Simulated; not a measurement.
# B3NaBa4N6, a composed functional: a self-consistent calculation at fixed positions

Program: an electronic-structure code (development build), plane waves with its own PAW datasets. The cell is disordered. It was generated, and needn't be a real material.

## Input

Lengths are in Å, energies in eV and positions fractional. Keys for the starting density, mixing and convergence are left out.

```yaml
crystal:
  lattice:
    - [6.730713, 0.136363, 0.398723]
    - [-0.789459, 5.028438, -0.996512]
    - [-0.17697, -0.553145, 8.014106]
  atoms:
    - { symbol: B, position: [0.781709, 0.842449, 0.158267] }
    - { symbol: B, position: [0.779001, 0.532495, 0.935903] }
    - { symbol: B, position: [0.582687, 0.53828, 0.590229] }
    - { symbol: Na, position: [0.562308, 0.907836, 0.442373] }
    - { symbol: Ba, position: [0.304831, 0.789846, 0.815686] }
    - { symbol: Ba, position: [0.000783, 0.153724, 0.628735] }
    - { symbol: Ba, position: [0.817413, 0.403326, 0.296222] }
    - { symbol: Ba, position: [0.325347, 0.423482, 0.135651] }
    - { symbol: "N", position: [0.412712, 0.246223, 0.652783] }
    - { symbol: "N", position: [0.727474, 0.007781, 0.878127] }
    - { symbol: "N", position: [0.949588, 0.931247, 0.975481] }
    - { symbol: "N", position: [0.959462, 0.28896, 0.973955] }
    - { symbol: "N", position: [0.553526, 0.265227, 0.849052] }
    - { symbol: "N", position: [0.318075, 0.176041, 0.394828] }
kpoints:
  mp_grid: { grid: [3, 4, 3], shift: [0.5, 0.5, 0.5] }
magnetization:
  spin_polarized: false
scf:
  occupations: { method: fermi_dirac }
  lower_state_search: "off"
hamiltonian:
  pseudopotentials: { kind: paw }
  xc: { exchange: { slater: 0.65, rpbe: 0.35 }, correlation: pbesol }
basis:
  ecutwfc: 420
```

## Result

- Free energy: -27399.2801 eV per cell, -1957.0914 eV per atom (its zero depends on the PAW datasets)
- Energy extrapolated to zero smearing: -27399.1542 eV per cell
- Valence electrons: 88
- k-points at the start of the run: 18
- Spin: not polarised

Electrons near each atom are the smooth valence density's integral over a sphere (radii in Å: B 1.15, Na 1.40, Ba 1.40, N 1.02). The spheres may overlap, only waves up to 11 Å⁻¹ are summed, and the values aren't ionic charges.

| Atom | Electrons |
|---|---|
| B 1 | 2.37 |
| B 2 | 2.31 |
| B 3 | 2.26 |
| Na 4 | 8.50 |
| Ba 5 | 7.41 |
| Ba 6 | 7.41 |
| Ba 7 | 7.47 |
| Ba 8 | 7.41 |
| N 9 | 4.50 |
| N 10 | 4.36 |
| N 11 | 4.51 |
| N 12 | 4.57 |
| N 13 | 4.53 |
| N 14 | 4.38 |

Long-wave Fourier components of the smooth valence density, as the integral over the cell of the density times exp(-iG·r), in electrons:

| h k l | d, Å | Re | Im |
|---|---|---|---|
| 0 0 1 | 7.769 | 3.41 | 6.17 |
| 1 0 0 | 6.674 | -6.25 | 4.30 |
| 1 0 -1 | 5.065 | 6.79 | 3.11 |
| 1 0 1 | 5.060 | 13.3 | 1.72 |
| 0 1 0 | 4.966 | 6.68 | -13.9 |
| 0 1 -1 | 4.767 | -5.89 | -6.96 |
| 1 -1 0 | 4.280 | 2.23 | 6.24 |
| 1 -1 1 | 4.149 | 1.55 | -0.09 |
| 0 0 2 | 3.885 | 4.03 | 9.60 |
| 0 1 1 | 3.774 | -3.75 | 8.75 |
| 1 1 0 | 3.742 | -2.50 | -0.53 |
| 1 1 -1 | 3.656 | 13.3 | -1.31 |
| 0 1 -2 | 3.522 | 12.1 | -7.29 |
| 1 -1 -1 | 3.446 | 0.07 | 2.31 |

This state isn't known to be the ground state.
